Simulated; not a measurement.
# VHg3, PBE0: a self-consistent calculation at fixed positions

Program: an electronic-structure code (development build), plane waves with its own PAW datasets. The cell is a known structure type with other elements put in, at an estimated volume. It was generated, and needn't be a real material.

## Input

Lengths are in Å, energies in eV and positions fractional. Keys for the starting density, mixing and convergence are left out.

```yaml
crystal:
  lattice:
    - [4.570689, 0.0, 0.0]
    - [0.0, 4.570689, 0.0]
    - [0.0, 0.0, 4.570689]
  atoms:
    - { symbol: V, position: [0.0, 0.0, 0.0] }
    - { symbol: Hg, position: [0.0, 0.5, 0.5] }
    - { symbol: Hg, position: [0.5, 0.0, 0.5] }
    - { symbol: Hg, position: [0.5, 0.5, 0.0] }
kpoints:
  mp_grid: { grid: [2, 2, 2], shift: [0, 0, 0] }
magnetization:
  spin_polarized: false
scf:
  occupations: { method: fermi_dirac }
hamiltonian:
  pseudopotentials: { kind: paw }
  xc: pbe0
basis:
  ecutwfc: 420
```

## Result

The hybrid ran on the mesh above. Its free energy and density were then corrected to a 4×4×4 mesh, by adding the change that a PBE run showed between the two meshes.

- Free energy: -44349.8101 eV per cell, -11087.4525 eV per atom (its zero depends on the PAW datasets)
- Valence electrons: 73
- k-points at the start of the run: 4
- Spin: not polarised

Electrons near each atom are the smooth valence density's integral over a sphere (radii in Å: V 1.40, Hg 1.40). The spheres may overlap, only waves up to 11 Å⁻¹ are summed, and the values aren't ionic charges.

| Atom | Electrons |
|---|---|
| V 1 | 11.49 |
| Hg 2 | 18.49 |
| Hg 3 | 18.49 |
| Hg 4 | 18.49 |

Long-wave Fourier components of the smooth valence density, as its integral over the cell times exp(-iG·r), in electrons:

| h k l | d, Å | Re | Im |
|---|---|---|---|
| 0 0 1 | 4.571 | -5.68 | 0.00 |
| 0 1 0 | 4.571 | -5.68 | 0.00 |
| 1 0 0 | 4.571 | -5.68 | 0.00 |
| 0 1 1 | 3.232 | -4.67 | 0.00 |
| 0 1 -1 | 3.232 | -4.67 | 0.00 |
| 1 0 1 | 3.232 | -4.67 | 0.00 |
| 1 0 -1 | 3.232 | -4.67 | 0.00 |
| 1 1 0 | 3.232 | -4.67 | 0.00 |
| 1 -1 0 | 3.232 | -4.67 | 0.00 |
| 1 1 1 | 2.639 | 40.7 | 0.00 |
| 1 1 -1 | 2.639 | 40.7 | 0.00 |
| 1 -1 1 | 2.639 | 40.7 | 0.00 |
| 1 -1 -1 | 2.639 | 40.7 | 0.00 |
| 0 0 2 | 2.285 | 34.8 | 0.00 |

This state isn't known to be the ground state.
